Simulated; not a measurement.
# Ni4CeCd, PBE: a self-consistent calculation at fixed positions

Program: an electronic-structure code (development build), plane waves with its own PAW datasets. The cell is strained, with displaced atoms. It was generated, and needn't be a real material.

## Input

Lengths are in Å, energies in eV and positions fractional. Keys for the starting density, mixing and convergence are left out.

```yaml
crystal:
  lattice:
    - [0.038664, 3.500269, 3.641118]
    - [3.501079, -0.02259, 3.702372]
    - [3.398902, 3.459346, 0.079587]
  atoms:
    - { symbol: Ni, position: [0.62331, 0.592269, 0.589374] }
    - { symbol: Ni, position: [0.087783, 0.660773, 0.610107] }
    - { symbol: Ni, position: [0.606431, 0.613822, 0.123195] }
    - { symbol: Ni, position: [0.649318, 0.08383, 0.628331] }
    - { symbol: Ce, position: [0.295065, 0.237675, 0.230532] }
    - { symbol: Cd, position: [0.994684, 0.038578, 0.990012] }
kpoints:
  mp_grid: { grid: [5, 4, 5], shift: [0.0, 0.5, 0.0] }
magnetization:
  spin_polarized: false
scf:
  occupations: { method: fermi_dirac, width: 0.0173 }
  lower_state_search: "off"
hamiltonian:
  pseudopotentials: { kind: paw }
  xc: pbe
basis:
  ecutwfc: 420
```

## Result

- Free energy: -38190.0772 eV per cell, -6365.0129 eV per atom (its zero depends on the PAW datasets)
- Energy extrapolated to zero smearing: -38190.0766 eV per cell
- Valence electrons: 104
- k-points at the start of the run: 50
- Spin: not polarised

Electrons near each atom are the smooth valence density's integral over a sphere (radii in Å: Ni 1.38, Ce 1.40, Cd 1.40). The spheres may overlap, only waves up to 11 Å⁻¹ are summed, and the values aren't ionic charges.

| Atom | Electrons |
|---|---|
| Ni 1 | 17.86 |
| Ni 2 | 17.91 |
| Ni 3 | 17.92 |
| Ni 4 | 17.98 |
| Ce 5 | 9.53 |
| Cd 6 | 18.95 |

Long-wave Fourier components of the smooth valence density, as its integral over the cell times exp(-iG·r), in electrons:

| h k l | d, Å | Re | Im |
|---|---|---|---|
| 0 1 0 | 4.131 | -3.36 | 13.0 |
| 1 1 1 | 4.093 | -6.60 | -17.4 |
| 1 0 0 | 4.037 | -5.09 | 18.5 |
| 0 0 1 | 3.972 | -7.78 | 12.5 |
| 1 1 0 | 3.630 | 13.0 | -1.35 |
| 1 0 1 | 3.491 | 3.32 | 2.08 |
| 0 1 1 | 3.428 | 8.43 | -2.74 |
| 1 2 1 | 2.544 | 16.9 | -14.4 |
| 2 1 1 | 2.523 | 15.9 | -8.95 |
| 0 1 -1 | 2.509 | 14.1 | -11.9 |
| 1 -1 0 | 2.469 | 15.9 | -0.25 |
| 1 0 -1 | 2.444 | 13.9 | -8.62 |
| 1 1 2 | 2.424 | 16.7 | -7.66 |
| 1 2 0 | 2.195 | 14.3 | 22.1 |

This state isn't known to be the ground state.
